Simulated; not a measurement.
# Au2HfRb, a composed functional: a self-consistent calculation at fixed positions

Program: an electronic-structure code (development build), plane waves with its own PAW datasets. The cell is a known structure type with other elements put in, then strained and with its atoms displaced. It was generated, and needn't be a real material.

## Input

Lengths are in Å, energies in eV and positions fractional. Keys for the starting density, mixing and convergence are left out.

```yaml
crystal:
  lattice:
    - [-0.048932, 3.386356, 3.388665]
    - [3.614155, -0.09499, 3.434723]
    - [3.511217, 3.329476, 0.007948]
  atoms:
    - { symbol: Au, position: [0.233485, 0.293173, 0.165351] }
    - { symbol: Au, position: [0.7509, 0.754953, 0.76118] }
    - { symbol: Hf, position: [0.991402, 0.985297, 0.092075] }
    - { symbol: Rb, position: [0.499629, 0.520338, 0.481785] }
kpoints:
  mp_grid: { grid: [5, 5, 5], shift: [0.0, 0.5, 0.0] }
magnetization:
  spin_polarized: false
scf:
  occupations: { method: gaussian, width: 0.2284 }
  lower_state_search: "off"
hamiltonian:
  pseudopotentials: { kind: paw }
  xc: { exchange: r2scan, correlation: pbe }
basis:
  ecutwfc: 500
```

## Result

- Free energy: -45329.0747 eV per cell, -11332.2687 eV per atom (its zero depends on the PAW datasets)
- Energy extrapolated to zero smearing: -45329.0395 eV per cell
- Valence electrons: 73
- k-points at the start of the run: 63
- Spin: not polarised

Electrons near each atom are the smooth valence density's integral over a sphere (radii in Å: Au 1.40, Hf 1.40, Rb 1.40). The spheres may overlap, only waves up to 11 Å⁻¹ are summed, and the values aren't ionic charges.

| Atom | Electrons |
|---|---|
| Au 1 | 18.07 |
| Au 2 | 18.01 |
| Hf 3 | 23.93 |
| Rb 4 | 7.79 |

Long-wave Fourier components of the smooth valence density, as its integral over the cell times exp(-iG·r), in electrons:

| h k l | d, Å | Re | Im |
|---|---|---|---|
| 0 1 0 | 4.092 | 11.2 | 3.13 |
| 1 0 0 | 4.020 | 16.2 | 1.15 |
| 1 1 1 | 3.947 | 6.05 | -9.22 |
| 0 0 1 | 3.937 | 19.5 | -9.69 |
| 0 1 1 | 3.584 | -4.40 | -11.2 |
| 1 1 0 | 3.407 | -2.57 | 4.78 |
| 1 0 1 | 3.403 | -2.51 | -15.6 |
| 1 -1 0 | 2.523 | 37.3 | 3.65 |
| 1 2 1 | 2.488 | 36.4 | -5.82 |
| 1 0 -1 | 2.451 | 33.1 | 5.16 |
| 0 1 -1 | 2.421 | 30.2 | 2.11 |
| 1 1 2 | 2.416 | 25.7 | -6.51 |
| 2 1 1 | 2.395 | 33.8 | -2.25 |
| 0 2 1 | 2.179 | 8.91 | -4.77 |

This state isn't known to be the ground state.
